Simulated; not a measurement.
# Si2Cu6, r2SCAN: a self-consistent calculation at fixed positions

Program: an electronic-structure code (development build), plane waves with its own PAW datasets. The cell is a known structure type with other elements put in, then strained and with its atoms displaced. It was generated, and needn't be a real material.

## Input

Lengths are in Å, energies in eV and positions fractional. Keys for the starting density, mixing and convergence are left out.

```yaml
crystal:
  lattice:
    - [4.797376, 0.005541, 0.020759]
    - [0.005541, 4.517864, 0.025794]
    - [0.020759, 0.025794, 4.728399]
  atoms:
    - { symbol: Si, position: [0.01514, 0.028988, 0.010354] }
    - { symbol: Si, position: [0.491925, 0.518141, 0.461818] }
    - { symbol: Cu, position: [0.247847, 0.999557, 0.520512] }
    - { symbol: Cu, position: [0.504191, 0.750519, 0.005566] }
    - { symbol: Cu, position: [0.751076, 0.994256, 0.495395] }
    - { symbol: Cu, position: [0.472649, 0.220309, 0.980995] }
    - { symbol: Cu, position: [0.979901, 0.499204, 0.746734] }
    - { symbol: Cu, position: [0.0091, 0.517395, 0.240553] }
kpoints:
  mp_grid: { grid: [4, 4, 4], shift: [0.5, 0.0, 0.5] }
magnetization:
  spin_polarized: false
scf:
  occupations: { method: fermi_dirac, width: 0.1248 }
  lower_state_search: "off"
hamiltonian:
  pseudopotentials: { kind: paw }
  xc: r2scan
basis:
  ecutwfc: 500
```

## Result

- Free energy: -41064.9034 eV per cell, -5133.1129 eV per atom (its zero depends on the PAW datasets)
- Energy extrapolated to zero smearing: -41064.8325 eV per cell
- Valence electrons: 122
- k-points at the start of the run: 32
- Spin: not polarised

Electrons near each atom are the smooth valence density's integral over a sphere (radii in Å: Si 1.40, Cu 1.40). The spheres may overlap, only waves up to 11 Å⁻¹ are summed, and the values aren't ionic charges.

| Atom | Electrons |
|---|---|
| Si 1 | 3.46 |
| Si 2 | 3.38 |
| Cu 3 | 18.73 |
| Cu 4 | 18.83 |
| Cu 5 | 18.64 |
| Cu 6 | 18.87 |
| Cu 7 | 18.64 |
| Cu 8 | 18.74 |

Long-wave Fourier components of the smooth valence density, as the integral over the cell of the density times exp(-iG·r), in electrons:

| h k l | d, Å | Re | Im |
|---|---|---|---|
| 1 0 0 | 4.797 | 0.43 | -1.65 |
| 0 0 1 | 4.728 | 0.75 | 2.41 |
| 0 1 0 | 4.518 | 3.23 | 2.53 |
| 1 0 1 | 3.382 | -27.3 | -3.54 |
| 1 0 -1 | 3.353 | -27.1 | -1.45 |
| 1 1 0 | 3.293 | -33.4 | -0.92 |
| 1 -1 0 | 3.285 | -26.6 | -2.29 |
| 0 1 1 | 3.285 | -21.3 | 1.43 |
| 0 1 -1 | 3.248 | -29.3 | -2.48 |
| 1 1 1 | 2.720 | -1.38 | -1.94 |
| 1 -1 -1 | 2.700 | -6.46 | 0.12 |
| 1 -1 1 | 2.695 | 4.18 | -0.29 |
| 1 1 -1 | 2.684 | -9.82 | -0.22 |
| 2 0 0 | 2.399 | 25.3 | 5.24 |

This state isn't known to be the ground state.
